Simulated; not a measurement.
# VC3O3, r2SCAN: a self-consistent calculation at fixed positions

Program: an electronic-structure code (development build), plane waves with its own PAW datasets. The system is an isolated atom, molecule or cluster in a periodic box.

## Input

Lengths are in Å, energies in eV and positions fractional. Keys for the starting density, mixing and convergence are left out.

```yaml
crystal:
  lattice:
    - [14.423072, 0.0, 0.0]
    - [0.0, 16.751653, 0.0]
    - [0.0, 0.0, 14.866338]
  atoms:
    - { symbol: V, position: [0.465727221, 0.496113716, 0.539187103] }
    - { symbol: C, position: [0.422096776, 0.618574174, 0.591094068] }
    - { symbol: O, position: [0.398327126, 0.676914315, 0.60771356] }
    - { symbol: C, position: [0.565784645, 0.478444396, 0.42496731] }
    - { symbol: O, position: [0.624752661, 0.478884161, 0.364058674] }
    - { symbol: C, position: [0.406315172, 0.381210085, 0.599607397] }
    - { symbol: O, position: [0.375247339, 0.323085685, 0.635941326] }
kpoints:
  mp_grid: { grid: [1, 1, 1], shift: [0.0, 0.0, 0.0] }
magnetization:
  spin_polarized: false
scf:
  occupations: { method: fermi_dirac }
  lower_state_search: "off"
hamiltonian:
  pseudopotentials: { kind: paw }
  xc: r2scan
basis:
  ecutwfc: 500
```

## Result

- Free energy: -5367.8195 eV per cell, -766.8314 eV per atom (its zero depends on the PAW datasets)
- Energy extrapolated to zero smearing: -5367.6632 eV per cell
- Valence electrons: 43
- k-points at the start of the run: 1
- Spin: not polarised

Electrons near each atom are the smooth valence density's integral over a sphere (radii in Å: V 1.40, C 1.06, O 0.95). The spheres may overlap, only waves up to 11 Å⁻¹ are summed, and the values aren't ionic charges.

| Atom | Electrons |
|---|---|
| V 1 | 11.79 |
| C 2 | 5.22 |
| O 3 | 6.16 |
| C 4 | 4.28 |
| O 5 | 5.82 |
| C 6 | 4.46 |
| O 7 | 5.89 |

Long-wave Fourier components of the smooth valence density, as its integral over the cell times exp(-iG·r), in electrons:

| h k l | d, Å | Re | Im |
|---|---|---|---|
| 0 1 0 | 16.752 | -33.5 | -1.80 |
| 0 0 1 | 14.866 | -34.5 | 9.32 |
| 1 0 0 | 14.423 | -35.7 | -8.59 |
| 0 1 1 | 11.119 | 27.6 | -2.87 |
| 0 1 -1 | 11.119 | 27.4 | 4.20 |
| 1 1 0 | 10.930 | 28.2 | 3.99 |
| 1 -1 0 | 10.930 | 28.5 | 2.35 |
| 1 0 1 | 10.352 | 41.3 | -0.81 |
| 1 0 -1 | 10.352 | 17.1 | 14.9 |
| 1 1 1 | 8.806 | -32.1 | -1.38 |
| 1 1 -1 | 8.806 | -16.0 | -5.21 |
| 1 -1 1 | 8.806 | -32.1 | 2.05 |
| 1 -1 -1 | 8.806 | -14.8 | -8.07 |
| 0 2 0 | 8.376 | 14.7 | 3.27 |

This state isn't known to be the ground state.
